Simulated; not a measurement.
# CdSnCu2S4, PBE +U with spin-orbit coupling: a self-consistent calculation at fixed positions

Program: an electronic-structure code (development build), plane waves with its own PAW datasets. The cell is a known structure type with other elements put in, then strained and with its atoms displaced. It was generated, and needn't be a real material.

## Input

Lengths are in Å, energies in eV and positions fractional. Keys for the starting density, mixing and convergence are left out.

```yaml
crystal:
  lattice:
    - [-0.004163, 5.518753, -0.184379]
    - [5.679565, -0.004163, 0.102533]
    - [2.736999, 2.938381, -5.508566]
  atoms:
    - { symbol: Cd, position: [0.980326, 0.988684, 0.00178] }
    - { symbol: Sn, position: [0.489971, 0.509434, 0.002415] }
    - { symbol: Cu, position: [0.228841, 0.765118, 0.490102], spin: 1, spin_axis: [0.4015, 0.43105, -0.80808] }
    - { symbol: Cu, position: [0.744981, 0.261042, 0.487087], spin: 1, spin_axis: [0.4015, 0.43105, -0.80808] }
    - { symbol: S, position: [0.371951, 0.405057, 0.732931] }
    - { symbol: S, position: [0.620274, 0.123627, 0.269428] }
    - { symbol: S, position: [0.900315, 0.863775, 0.744071] }
    - { symbol: S, position: [0.112311, 0.634744, 0.24472] }
kpoints:
  mp_grid: { grid: [4, 4, 4], shift: [0.0, 0.0, 0.0] }
magnetization:
  noncollinear: true
  spin_orbit: true
scf:
  occupations: { method: fermi_dirac }
hamiltonian:
  pseudopotentials: { kind: paw_fr }
  xc: pbe
  hubbard:
    projectors: all-electron-ortho-atomic
    sites: [{ species: Cu, l: d, u_eff: 5.64 }]
basis:
  ecutwfc: 420
```

## Result

- Free energy: -31144.4058 eV per cell, -3893.0507 eV per atom (its zero depends on the PAW datasets)
- Energy extrapolated to zero smearing: -31144.4042 eV per cell
- Valence electrons: 96
- k-points at the start of the run: 64
- Spin: spinor wavefunctions, with every site's spin moment under 0.01 μB

Electrons near each atom are the smooth valence density's integral over a sphere (radii in Å: Cd 1.40, Sn 1.40, Cu 1.40, S 1.32). The spheres may overlap, only waves up to 11 Å⁻¹ are summed, and the values aren't ionic charges.

| Atom | Electrons |
|---|---|
| Cd 1 | 18.99 |
| Sn 2 | 12.33 |
| Cu 3 | 18.76 |
| Cu 4 | 18.57 |
| S 5 | 5.36 |
| S 6 | 5.42 |
| S 7 | 5.56 |
| S 8 | 5.51 |

Eigenvalues of the Hubbard occupation matrices (spin and orbital together):

- Cu 3 3d: 0.98 0.98 0.99 0.99 0.99 0.99 0.99 0.99 0.99 0.99
- Cu 4 3d: 0.98 0.98 0.99 0.99 0.99 0.99 0.99 0.99 0.99 0.99

Long-wave Fourier components of the smooth valence density, as its integral over the cell times exp(-iG·r), in electrons:

| h k l | d, Å | Re | Im |
|---|---|---|---|
| 0 0 1 | 5.456 | -6.95 | -2.81 |
| 0 1 0 | 5.113 | 5.83 | 2.92 |
| 1 0 1 | 5.055 | 5.95 | 1.30 |
| 0 1 1 | 4.963 | 4.34 | 1.50 |
| 1 0 0 | 4.792 | 8.20 | 1.11 |
| 1 1 1 | 3.954 | -7.21 | 0.72 |
| 1 -1 0 | 3.953 | -6.77 | -3.96 |
| 1 -1 1 | 3.318 | 52.0 | 20.8 |
| 1 1 2 | 3.236 | 52.0 | -5.36 |
| 1 1 0 | 3.168 | 52.5 | 14.2 |
| 1 0 2 | 3.133 | 4.96 | 1.24 |
| 0 1 -1 | 3.115 | 5.64 | 2.51 |
| 1 -1 -1 | 3.095 | 51.5 | -6.19 |
| 0 1 2 | 3.013 | 7.13 | 1.63 |

This state isn't known to be the ground state.
